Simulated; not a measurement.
# Mn2VGa, PBE: a self-consistent calculation at fixed positions

Program: an electronic-structure code (development build), plane waves with its own PAW datasets. The cell is disordered. It was generated, and needn't be a real material.

## Input

Lengths are in Å, energies in eV and positions fractional. Keys for the starting density, mixing and convergence are left out.

```yaml
crystal:
  lattice:
    - [3.756576, -0.218119, 0.334101]
    - [-0.314665, 3.972862, -0.287736]
    - [-0.459834, -0.088985, 4.174182]
  atoms:
    - { symbol: Mn, position: [0.563841, 0.590442, 0.250935] }
    - { symbol: Mn, position: [0.687135, 0.138975, 0.613883] }
    - { symbol: V, position: [0.146858, 0.691822, 0.754265] }
    - { symbol: Ga, position: [0.019689, 0.189322, 0.123849] }
kpoints:
  mp_grid: { grid: [5, 5, 4], shift: [0.5, 0.0, 0.5] }
magnetization:
  spin_polarized: false
scf:
  occupations: { method: fermi_dirac }
  lower_state_search: "off"
hamiltonian:
  pseudopotentials: { kind: paw }
  xc: pbe
basis:
  ecutwfc: 420
```

## Result

- Free energy: -14490.4663 eV per cell, -3622.6166 eV per atom (its zero depends on the PAW datasets)
- Energy extrapolated to zero smearing: -14490.3395 eV per cell
- Valence electrons: 56
- k-points at the start of the run: 50
- Spin: not polarised

Electrons near each atom are the smooth valence density's integral over a sphere (radii in Å: Mn 1.40, V 1.40, Ga 1.40). The spheres may overlap, only waves up to 11 Å⁻¹ are summed, and the values aren't ionic charges.

| Atom | Electrons |
|---|---|
| Mn 1 | 14.47 |
| Mn 2 | 14.56 |
| V 3 | 12.05 |
| Ga 4 | 12.37 |

Long-wave Fourier components of the smooth valence density, as the integral over the cell of the density times exp(-iG·r), in electrons:

| h k l | d, Å | Re | Im |
|---|---|---|---|
| 0 0 1 | 4.183 | -1.54 | -1.53 |
| 0 1 0 | 3.940 | -2.07 | -3.17 |
| 1 0 0 | 3.737 | 0.54 | 6.53 |
| 0 1 -1 | 3.003 | 0.20 | -7.65 |
| 1 -1 0 | 2.931 | -3.14 | 10.4 |
| 1 0 -1 | 2.833 | 5.94 | -13.4 |
| 0 1 1 | 2.750 | -5.18 | 7.51 |
| 1 0 1 | 2.744 | 12.4 | -2.58 |
| 1 1 0 | 2.535 | 15.4 | -1.22 |
| 1 -1 1 | 2.447 | 15.6 | -20.9 |
| 1 -1 -1 | 2.356 | 2.31 | 25.9 |
| 1 1 -1 | 2.247 | 20.7 | -10.4 |
| 1 1 1 | 2.097 | -22.2 | -10.1 |
| 0 0 2 | 2.092 | -12.5 | -14.4 |

This state isn't known to be the ground state. Spin polarisation was switched off, and a magnetic state may lie much lower.
